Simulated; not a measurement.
# SnCl6Al2, PBE: a self-consistent calculation at fixed positions

Program: an electronic-structure code (development build), plane waves with its own PAW datasets. The cell is a known structure type with other elements put in, then strained and with its atoms displaced. It was generated, and needn't be a real material.

## Input

Lengths are in Å, energies in eV and positions fractional. Keys for the starting density, mixing and convergence are left out.

```yaml
crystal:
  lattice:
    - [0.040976, 4.817469, 4.731443]
    - [4.514865, 0.074635, 4.697784]
    - [4.585586, 4.854532, 0.003913]
  atoms:
    - { symbol: Sn, position: [0.013959, 0.01532, 0.964777] }
    - { symbol: Cl, position: [0.771923, 0.241982, 0.223235] }
    - { symbol: Cl, position: [0.200561, 0.763372, 0.254906] }
    - { symbol: Cl, position: [0.260834, 0.734283, 0.785763] }
    - { symbol: Cl, position: [0.741787, 0.258035, 0.779002] }
    - { symbol: Cl, position: [0.257842, 0.226485, 0.746886] }
    - { symbol: Cl, position: [0.735525, 0.773738, 0.231083] }
    - { symbol: Al, position: [0.286541, 0.253296, 0.246988] }
    - { symbol: Al, position: [0.74585, 0.749019, 0.75174] }
kpoints:
  mp_grid: { grid: [4, 4, 4], shift: [0.0, 0.0, 0.0] }
magnetization:
  spin_polarized: false
scf:
  occupations: { method: fermi_dirac }
  lower_state_search: "off"
hamiltonian:
  pseudopotentials: { kind: paw }
  xc: pbe
basis:
  ecutwfc: 420
```

## Result

- Free energy: -13578.5145 eV per cell, -1508.7238 eV per atom (its zero depends on the PAW datasets)
- Energy extrapolated to zero smearing: -13578.5145 eV per cell
- Valence electrons: 62
- k-points at the start of the run: 36
- Spin: not polarised

Electrons near each atom are the smooth valence density's integral over a sphere (radii in Å: Sn 1.40, Cl 1.28, Al 1.40). The spheres may overlap, only waves up to 11 Å⁻¹ are summed, and the values aren't ionic charges.

| Atom | Electrons |
|---|---|
| Sn 1 | 13.27 |
| Cl 2 | 6.38 |
| Cl 3 | 6.32 |
| Cl 4 | 6.44 |
| Cl 5 | 6.36 |
| Cl 6 | 6.41 |
| Cl 7 | 6.26 |
| Al 8 | 1.52 |
| Al 9 | 1.50 |

Long-wave Fourier components of the smooth valence density, as its integral over the cell times exp(-iG·r), in electrons:

| h k l | d, Å | Re | Im |
|---|---|---|---|
| 1 1 1 | 5.445 | 15.8 | 0.34 |
| 0 0 1 | 5.441 | 14.8 | 2.18 |
| 1 0 0 | 5.381 | 11.9 | -0.69 |
| 0 1 0 | 5.330 | 12.8 | -1.04 |
| 1 0 1 | 4.798 | 18.5 | 0.52 |
| 1 1 0 | 4.713 | 18.3 | -1.03 |
| 0 1 1 | 4.529 | 18.1 | -0.22 |
| 2 1 1 | 3.375 | 2.34 | -4.32 |
| 0 1 -1 | 3.349 | 1.50 | -1.75 |
| 1 1 2 | 3.333 | 2.41 | 4.79 |
| 1 0 -1 | 3.276 | 1.40 | 0.43 |
| 1 2 1 | 3.255 | 1.99 | -1.91 |
| 1 -1 0 | 3.254 | 2.10 | -0.35 |
| 2 1 2 | 2.897 | 6.36 | 0.66 |

This state isn't known to be the ground state.
